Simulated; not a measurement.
# Au16In8Lu8, PBE: a self-consistent calculation at fixed positions

Program: an electronic-structure code (development build), plane waves with its own PAW datasets. The cell is disordered. It was generated, and needn't be a real material.

## Input

Lengths are in Å, energies in eV and positions fractional. Keys for the starting density, mixing and convergence are left out.

```yaml
crystal:
  lattice:
    - [9.507221, -0.679095, 2.039361]
    - [-1.393527, 9.204366, 0.264569]
    - [1.786831, 1.996502, 8.191671]
  atoms:
    - { symbol: Au, position: [0.266804, 0.040989, 0.437163] }
    - { symbol: Au, position: [0.365597, 0.396635, 0.353736] }
    - { symbol: Au, position: [0.279088, 0.476963, 0.636362] }
    - { symbol: Au, position: [0.544736, 0.223875, 0.402185] }
    - { symbol: Au, position: [0.761886, 0.853978, 0.086073] }
    - { symbol: Au, position: [0.55546, 0.621683, 0.365831] }
    - { symbol: Au, position: [0.251688, 0.98745, 0.129254] }
    - { symbol: Au, position: [0.849372, 0.33601, 0.067207] }
    - { symbol: Au, position: [0.38165, 0.586886, 0.837111] }
    - { symbol: Au, position: [0.672057, 0.050672, 0.236408] }
    - { symbol: Au, position: [0.719893, 0.064136, 0.555336] }
    - { symbol: Au, position: [0.877024, 0.875299, 0.626785] }
    - { symbol: Au, position: [0.594788, 0.604152, 0.058827] }
    - { symbol: Au, position: [0.528957, 0.350825, 0.643847] }
    - { symbol: Au, position: [0.27422, 0.187323, 0.656838] }
    - { symbol: Au, position: [0.114422, 0.775982, 0.444302] }
    - { symbol: In, position: [0.007477, 0.190481, 0.879889] }
    - { symbol: In, position: [0.062861, 0.920841, 0.985339] }
    - { symbol: In, position: [0.402904, 0.828857, 0.382023] }
    - { symbol: In, position: [0.58364, 0.808447, 0.538956] }
    - { symbol: In, position: [0.659131, 0.545967, 0.761239] }
    - { symbol: In, position: [0.861624, 0.615879, 0.074827] }
    - { symbol: In, position: [0.112965, 0.731339, 0.756897] }
    - { symbol: In, position: [0.303065, 0.644139, 0.226657] }
    - { symbol: Lu, position: [0.854907, 0.390046, 0.379006] }
    - { symbol: Lu, position: [0.04115, 0.20344, 0.52875] }
    - { symbol: Lu, position: [0.705157, 0.098796, 0.877636] }
    - { symbol: Lu, position: [0.38209, 0.937256, 0.769103] }
    - { symbol: Lu, position: [0.854921, 0.726047, 0.367969] }
    - { symbol: Lu, position: [0.484707, 0.264352, 0.084542] }
    - { symbol: Lu, position: [0.945412, 0.462879, 0.691594] }
    - { symbol: Lu, position: [0.982264, 0.094683, 0.232636] }
kpoints:
  mp_grid: { grid: [2, 2, 3], shift: [0.5, 0.0, 0.0] }
magnetization:
  spin_polarized: false
scf:
  occupations: { method: fermi_dirac }
  lower_state_search: "off"
hamiltonian:
  pseudopotentials: { kind: paw }
  xc: pbe
basis:
  ecutwfc: 420
```

## Result

- Free energy: -373027.0096 eV per cell, -11657.0940 eV per atom (its zero depends on the PAW datasets)
- Energy extrapolated to zero smearing: -373026.7030 eV per cell
- Valence electrons: 608
- k-points at the start of the run: 6
- Spin: not polarised

Electrons near each atom are the smooth valence density's integral over a sphere (radii in Å: Au 1.40, In 1.40, Lu 1.40). The spheres may overlap, only waves up to 11 Å⁻¹ are summed, and the values aren't ionic charges.

| Atom | Electrons |
|---|---|
| Au 1 | 18.13 |
| Au 2 | 18.32 |
| Au 3 | 18.08 |
| Au 4 | 18.15 |
| Au 5 | 18.21 |
| Au 6 | 18.33 |
| Au 7 | 17.99 |
| Au 8 | 18.08 |
| Au 9 | 17.90 |
| Au 10 | 18.23 |
| Au 11 | 18.14 |
| Au 12 | 17.89 |
| Au 13 | 18.14 |
| Au 14 | 17.99 |
| Au 15 | 18.33 |
| Au 16 | 18.25 |
| In 17 | 11.92 |
| In 18 | 11.87 |
| In 19 | 11.90 |
| In 20 | 12.00 |
| In 21 | 11.80 |
| In 22 | 11.88 |
| In 23 | 11.67 |
| In 24 | 11.54 |
| Lu 25 | 22.97 |
| Lu 26 | 23.06 |
| Lu 27 | 22.93 |
| Lu 28 | 22.91 |
| Lu 29 | 23.12 |
| Lu 30 | 22.88 |
| Lu 31 | 22.99 |
| Lu 32 | 22.99 |

Long-wave Fourier components of the smooth valence density, as its integral over the cell times exp(-iG·r), in electrons:

| h k l | d, Å | Re | Im |
|---|---|---|---|
| 0 1 0 | 8.571 | 26.7 | -28.0 |
| 1 0 0 | 8.497 | -13.6 | 34.7 |
| 1 0 1 | 7.571 | 22.3 | 34.3 |
| 0 0 1 | 7.486 | -67.6 | -19.7 |
| 1 -1 0 | 7.364 | 22.3 | -12.8 |
| 0 1 1 | 6.915 | 16.7 | -9.13 |
| 1 1 1 | 5.819 | 19.7 | -23.2 |
| 1 -1 1 | 5.540 | -26.6 | -30.1 |
| 1 1 0 | 5.235 | 27.6 | -6.36 |
| 1 -1 -1 | 5.000 | 12.9 | 23.2 |
| 0 1 -1 | 4.879 | 1.42 | 23.1 |
| 2 0 1 | 4.727 | 0.18 | -6.23 |
| 1 0 -1 | 4.665 | -44.6 | 26.7 |
| 1 -2 0 | 4.461 | -22.3 | -22.7 |

This state isn't known to be the ground state.
